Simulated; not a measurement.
# PrCd3, a composed functional: a self-consistent calculation at fixed positions

Program: an electronic-structure code (development build), plane waves with its own PAW datasets. The cell is a known structure type with other elements put in, then strained and with its atoms displaced. It was generated, and needn't be a real material.

## Input

Lengths are in Å, energies in eV and positions fractional. Keys for the starting density, mixing and convergence are left out.

```yaml
crystal:
  lattice:
    - [4.683311, 0.051505, 0.003897]
    - [0.051505, 4.735016, 0.010433]
    - [0.003897, 0.010433, 4.691109]
  atoms:
    - { symbol: Pr, position: [0.943004, 0.030272, 0.018555] }
    - { symbol: Cd, position: [0.037143, 0.507436, 0.462638] }
    - { symbol: Cd, position: [0.475414, 0.998911, 0.560808] }
    - { symbol: Cd, position: [0.493326, 0.522956, 0.006648] }
kpoints:
  mp_grid: { grid: [4, 4, 4], shift: [0.5, 0.5, 0.5] }
magnetization:
  spin_polarized: false
scf:
  occupations: { method: fermi_dirac }
  lower_state_search: "off"
hamiltonian:
  pseudopotentials: { kind: paw }
  xc: { exchange: { rpw86: 0.54, rpbe: 0.46 }, correlation: pbesol }
basis:
  ecutwfc: 420
```

## Result

- Free energy: -31860.5992 eV per cell, -7965.1498 eV per atom (its zero depends on the PAW datasets)
- Energy extrapolated to zero smearing: -31860.3005 eV per cell
- Valence electrons: 73
- k-points at the start of the run: 32
- Spin: not polarised

Electrons near each atom are the smooth valence density's integral over a sphere (radii in Å: Pr 1.40, Cd 1.40). The spheres may overlap, only waves up to 11 Å⁻¹ are summed, and the values aren't ionic charges.

| Atom | Electrons |
|---|---|
| Pr 1 | 10.42 |
| Cd 2 | 18.77 |
| Cd 3 | 18.78 |
| Cd 4 | 18.78 |

Long-wave Fourier components of the smooth valence density, as its integral over the cell times exp(-iG·r), in electrons:

| h k l | d, Å | Re | Im |
|---|---|---|---|
| 0 1 0 | 4.734 | -7.88 | 1.62 |
| 0 0 1 | 4.691 | -6.33 | 0.62 |
| 1 0 0 | 4.683 | -8.73 | -4.02 |
| 1 1 0 | 3.366 | -7.45 | 1.26 |
| 0 1 1 | 3.340 | -7.33 | 8.74 |
| 0 1 -1 | 3.325 | -7.45 | -8.46 |
| 1 0 1 | 3.317 | -8.60 | -1.77 |
| 1 0 -1 | 3.311 | -9.13 | 15.5 |
| 1 -1 0 | 3.293 | -8.78 | 6.46 |
| 1 1 1 | 2.740 | 42.1 | -4.89 |
| 1 1 -1 | 2.729 | 38.8 | 0.90 |
| 1 -1 -1 | 2.698 | 37.9 | 6.91 |
| 1 -1 1 | 2.693 | 41.0 | 1.46 |
| 0 2 0 | 2.367 | 36.3 | -5.44 |

This state isn't known to be the ground state.
